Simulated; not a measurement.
# Ge11O24, r2SCAN: a self-consistent calculation at fixed positions

Program: an electronic-structure code (development build), plane waves with its own PAW datasets. The cell is a crystal's, with a point defect. It was generated, and needn't be a real material.

## Input

Lengths are in Å, energies in eV and positions fractional. Keys for the starting density, mixing and convergence are left out.

```yaml
crystal:
  lattice:
    - [4.36591882, 4.36591882, 0.0]
    - [-4.36591882, 4.36591882, 0.0]
    - [0.0, 0.0, 8.64451927]
  atoms:
    - { symbol: Ge, position: [0.0, 0.0, 0.333333333] }
    - { symbol: Ge, position: [0.0, 0.0, 0.666666667] }
    - { symbol: Ge, position: [0.5, 0.5, 0.0] }
    - { symbol: Ge, position: [0.5, 0.5, 0.333333333] }
    - { symbol: Ge, position: [0.5, 0.5, 0.666666667] }
    - { symbol: Ge, position: [0.5, 0.0, 0.166666667] }
    - { symbol: Ge, position: [0.5, 0.0, 0.5] }
    - { symbol: Ge, position: [0.5, 0.0, 0.833333333] }
    - { symbol: Ge, position: [0.0, 0.5, 0.166666667] }
    - { symbol: Ge, position: [0.0, 0.5, 0.5] }
    - { symbol: Ge, position: [0.0, 0.5, 0.833333333] }
    - { symbol: O, position: [0.31059815, 0.0, 0.0], spin: 0.5 }
    - { symbol: O, position: [0.304, 0.0, 0.333333333] }
    - { symbol: O, position: [0.304, 0.0, 0.666666667] }
    - { symbol: O, position: [0.804, 0.5, 0.0] }
    - { symbol: O, position: [0.804, 0.5, 0.333333333] }
    - { symbol: O, position: [0.804, 0.5, 0.666666667] }
    - { symbol: O, position: [0.68940185, 0.0, 0.0], spin: 0.5 }
    - { symbol: O, position: [0.696, 0.0, 0.333333333] }
    - { symbol: O, position: [0.696, 0.0, 0.666666667] }
    - { symbol: O, position: [0.196, 0.5, 0.0] }
    - { symbol: O, position: [0.196, 0.5, 0.333333333] }
    - { symbol: O, position: [0.196, 0.5, 0.666666667] }
    - { symbol: O, position: [0.5, 0.696, 0.166666667] }
    - { symbol: O, position: [0.5, 0.696, 0.5] }
    - { symbol: O, position: [0.5, 0.696, 0.833333333] }
    - { symbol: O, position: [0.0, 0.200243751, 0.170275298], spin: 0.5 }
    - { symbol: O, position: [0.0, 0.196, 0.5] }
    - { symbol: O, position: [0.0, 0.200243751, 0.829724702], spin: 0.5 }
    - { symbol: O, position: [0.5, 0.304, 0.166666667] }
    - { symbol: O, position: [0.5, 0.304, 0.5] }
    - { symbol: O, position: [0.5, 0.304, 0.833333333] }
    - { symbol: O, position: [0.0, 0.799756249, 0.170275298], spin: 0.5 }
    - { symbol: O, position: [0.0, 0.804, 0.5] }
    - { symbol: O, position: [0.0, 0.799756249, 0.829724702], spin: 0.5 }
kpoints:
  mp_grid: { grid: [3, 3, 2], shift: [0.5, 0.5, 0.5] }
magnetization:
  spin_polarized: true
scf:
  occupations: { method: gaussian, width: 0.0401 }
hamiltonian:
  pseudopotentials: { kind: paw }
  xc: r2scan
basis:
  ecutwfc: 500
total_charge: -1
```

## Result

- Free energy: -60959.0794 eV per cell, -1741.6880 eV per atom (its zero depends on the PAW datasets)
- Energy extrapolated to zero smearing: -60959.0772 eV per cell
- Valence electrons: 299
- k-points at the start of the run: 4
- Spin: collinear

Electrons near each atom are the smooth valence density's integral over a sphere (radii in Å: Ge 1.40, O 0.95). The spheres may overlap, only waves up to 11 Å⁻¹ are summed, and the values aren't ionic charges. The spin moments are the program's own, from other spheres that don't overlap.

| Atom | Electrons | Spin moment, μB |
|---|---|---|
| Ge 1 | 14.60 | -0.01 |
| Ge 2 | 14.60 | -0.01 |
| Ge 3 | 14.56 | 0.00 |
| Ge 4 | 14.59 | 0.00 |
| Ge 5 | 14.59 | 0.00 |
| Ge 6 | 14.68 | -0.01 |
| Ge 7 | 14.59 | 0.00 |
| Ge 8 | 14.68 | -0.01 |
| Ge 9 | 14.70 | -0.01 |
| Ge 10 | 14.58 | 0.00 |
| Ge 11 | 14.70 | -0.01 |
| O 12 | 5.66 | 0.45 |
| O 13 | 5.89 | 0.02 |
| O 14 | 5.89 | 0.02 |
| O 15 | 5.87 | 0.04 |
| O 16 | 5.89 | 0.03 |
| O 17 | 5.89 | 0.03 |
| O 18 | 5.66 | 0.45 |
| O 19 | 5.89 | 0.02 |
| O 20 | 5.89 | 0.02 |
| O 21 | 5.87 | 0.04 |
| O 22 | 5.89 | 0.03 |
| O 23 | 5.89 | 0.03 |
| O 24 | 5.89 | 0.00 |
| O 25 | 5.89 | 0.01 |
| O 26 | 5.89 | 0.00 |
| O 27 | 5.68 | 0.38 |
| O 28 | 5.89 | 0.00 |
| O 29 | 5.68 | 0.38 |
| O 30 | 5.89 | 0.00 |
| O 31 | 5.89 | 0.01 |
| O 32 | 5.89 | 0.00 |
| O 33 | 5.68 | 0.38 |
| O 34 | 5.89 | 0.00 |
| O 35 | 5.68 | 0.38 |

Long-wave Fourier components of the smooth valence density, as its integral over the cell times exp(-iG·r), in electrons:

| h k l | d, Å | Re | Im |
|---|---|---|---|
| 0 0 1 | 8.645 | -13.4 | 0.00 |
| 0 1 0 | 6.174 | -12.8 | 0.00 |
| 1 0 0 | 6.174 | -12.6 | 0.00 |
| 0 1 1 | 5.024 | -12.0 | 0.00 |
| 0 1 -1 | 5.024 | -12.0 | 0.00 |
| 1 0 1 | 5.024 | -12.5 | 0.00 |
| 1 0 -1 | 5.024 | -12.5 | 0.00 |
| 1 1 0 | 4.366 | -12.0 | 0.00 |
| 1 -1 0 | 4.366 | -12.0 | 0.00 |
| 0 0 2 | 4.322 | -11.8 | 0.00 |
| 1 1 1 | 3.897 | -11.4 | 0.00 |
| 1 1 -1 | 3.897 | -11.4 | 0.00 |
| 1 -1 1 | 3.897 | -11.4 | 0.00 |
| 1 -1 -1 | 3.897 | -11.4 | 0.00 |

This state isn't known to be the ground state.
